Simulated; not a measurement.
# CoSiBi2Se4, PBE: a self-consistent calculation at fixed positions

Program: an electronic-structure code (development build), plane waves with its own PAW datasets. The cell is a known structure type with other elements put in, at an estimated volume. It was generated, and needn't be a real material.

## Input

Lengths are in Å, energies in eV and positions fractional. Keys for the starting density, mixing and convergence are left out.

```yaml
crystal:
  lattice:
    - [0.0, 6.016759, 0.0]
    - [6.016759, 0.0, 0.0]
    - [3.00838, 3.00838, -5.895153]
  atoms:
    - { symbol: Co, position: [0.0, 0.0, 0.0] }
    - { symbol: Si, position: [0.5, 0.5, 0.0] }
    - { symbol: Bi, position: [0.75, 0.25, 0.5] }
    - { symbol: Bi, position: [0.25, 0.75, 0.5] }
    - { symbol: Se, position: [0.3931, 0.3931, 0.7534] }
    - { symbol: Se, position: [0.6069, 0.1465, 0.2466] }
    - { symbol: Se, position: [0.8535, 0.8535, 0.7534] }
    - { symbol: Se, position: [0.1465, 0.6069, 0.2466] }
kpoints:
  mp_grid: { grid: [4, 4, 3], shift: [0.0, 0.0, 0.0] }
magnetization:
  spin_polarized: false
scf:
  occupations: { method: cold, width: 0.2357 }
  lower_state_search: "off"
hamiltonian:
  pseudopotentials: { kind: paw }
  xc: pbe
basis:
  ecutwfc: 420
```

## Result

- Free energy: -52426.2110 eV per cell, -6553.2764 eV per atom (its zero depends on the PAW datasets)
- Energy extrapolated to zero smearing: -52426.2385 eV per cell
- Valence electrons: 115
- k-points at the start of the run: 17
- Spin: not polarised

Electrons near each atom are the smooth valence density's integral over a sphere (radii in Å: Co 1.39, Si 1.40, Bi 1.40, Se 1.40). The spheres may overlap, only waves up to 11 Å⁻¹ are summed, and the values aren't ionic charges.

| Atom | Electrons |
|---|---|
| Co 1 | 16.06 |
| Si 2 | 3.29 |
| Bi 3 | 13.01 |
| Bi 4 | 13.01 |
| Se 5 | 15.18 |
| Se 6 | 15.18 |
| Se 7 | 15.18 |
| Se 8 | 15.18 |

Long-wave Fourier components of the smooth valence density, as its integral over the cell times exp(-iG·r), in electrons:

| h k l | d, Å | Re | Im |
|---|---|---|---|
| 0 0 1 | 5.895 | -4.92 | 0.00 |
| 0 1 0 | 5.359 | 7.79 | 0.00 |
| 0 1 1 | 5.359 | 7.79 | 0.00 |
| 1 0 0 | 5.359 | 7.79 | 0.00 |
| 1 0 1 | 5.359 | 7.79 | 0.00 |
| 1 -1 0 | 4.255 | -3.70 | 0.00 |
| 1 1 1 | 4.255 | -3.70 | 0.00 |
| 1 1 0 | 3.450 | 32.8 | 46.5 |
| 1 -1 1 | 3.450 | 32.8 | 46.5 |
| 1 -1 -1 | 3.450 | 32.8 | -46.5 |
| 1 1 2 | 3.450 | 32.8 | -46.5 |
| 0 1 -1 | 3.290 | 15.8 | 0.00 |
| 1 0 -1 | 3.290 | 15.8 | 0.00 |
| 0 1 2 | 3.290 | 15.8 | 0.00 |

This state isn't known to be the ground state.
